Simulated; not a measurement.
# NaDySe2, PBE: a self-consistent calculation at fixed positions

Program: an electronic-structure code (development build), plane waves with its own PAW datasets. The cell is a known structure type with other elements put in, at an estimated volume. It was generated, and needn't be a real material.

## Input

Lengths are in Å, energies in eV and positions fractional. Keys for the starting density, mixing and convergence are left out.

```yaml
crystal:
  lattice:
    - [2.01743509, 3.49429929, 0.0]
    - [-2.01743509, 3.49429929, 0.0]
    - [0.0, -2.32952952, 7.10657492]
  atoms:
    - { symbol: Na, position: [0.0, 0.0, 0.0] }
    - { symbol: Dy, position: [0.5, 0.5, 0.5], spin: 5, spin_axis: [1.0, 0.0, 0.0] }
    - { symbol: Se, position: [0.23958, 0.23958, 0.71874] }
    - { symbol: Se, position: [0.76042, 0.76042, 0.28126] }
kpoints:
  mp_grid: { grid: [5, 5, 3], shift: [0.0, 0.0, 0.5] }
magnetization:
  noncollinear: true
  spin_orbit: false
  spin_spiral: { q: [0.25, 0.0, 0.0] }
scf:
  occupations: { method: fermi_dirac, width: 0.0164 }
hamiltonian:
  pseudopotentials: { kind: paw }
  xc: pbe
basis:
  ecutwfc: 420
```

## Result

- Free energy: -23036.3563 eV per cell, -5759.0891 eV per atom (its zero depends on the PAW datasets)
- Energy extrapolated to zero smearing: -23036.3544 eV per cell
- Valence electrons: 61
- k-points at the start of the run: 38
- Spin: spinor wavefunctions

Electrons near each atom are the smooth valence density's integral over a sphere (radii in Å: Na 1.40, Dy 1.40, Se 1.40). The spheres may overlap, only waves up to 11 Å⁻¹ are summed, and the values aren't ionic charges. The spin moments are the program's own, under a smooth weight round each atom that overlaps its neighbours', so an atom can show some of a neighbour's spin and they needn't add up to the total. Each is in the spiral's frame at its atom.

| Atom | Electrons | Spin moment (x, y, z), μB |
|---|---|---|
| Na 1 | 8.22 | 0.00, 0.00, 0.00 |
| Dy 2 | 17.78 | 4.65, 0.00, 0.00 |
| Se 3 | 15.13 | 0.03, 0.00, 0.00 |
| Se 4 | 15.13 | 0.03, 0.00, 0.00 |

Long-wave Fourier components of the smooth valence density, as its integral over the cell times exp(-iG·r), in electrons:

| h k l | d, Å | Re | Im |
|---|---|---|---|
| 0 0 1 | 7.107 | -15.5 | 0.00 |
| 0 0 2 | 3.553 | -1.33 | 0.00 |
| 1 0 0 | 3.448 | -5.15 | 0.00 |
| 1 1 -1 | 3.448 | -5.15 | 0.00 |
| 0 1 0 | 3.448 | -5.15 | 0.00 |
| 1 0 -1 | 3.321 | -2.79 | 0.00 |
| 0 1 -1 | 3.321 | -2.80 | 0.00 |
| 1 1 0 | 3.321 | -2.79 | 0.00 |
| 1 0 1 | 2.922 | 39.6 | 0.00 |
| 1 1 -2 | 2.922 | 39.6 | 0.00 |
| 0 1 1 | 2.922 | 39.6 | 0.00 |
| 1 0 -2 | 2.703 | 1.32 | 0.00 |
| 0 1 -2 | 2.703 | 1.32 | 0.00 |
| 1 1 1 | 2.703 | 1.31 | 0.00 |

This state isn't known to be the ground state. An open f shell has many self-consistent states, and a run often ends in a higher one.
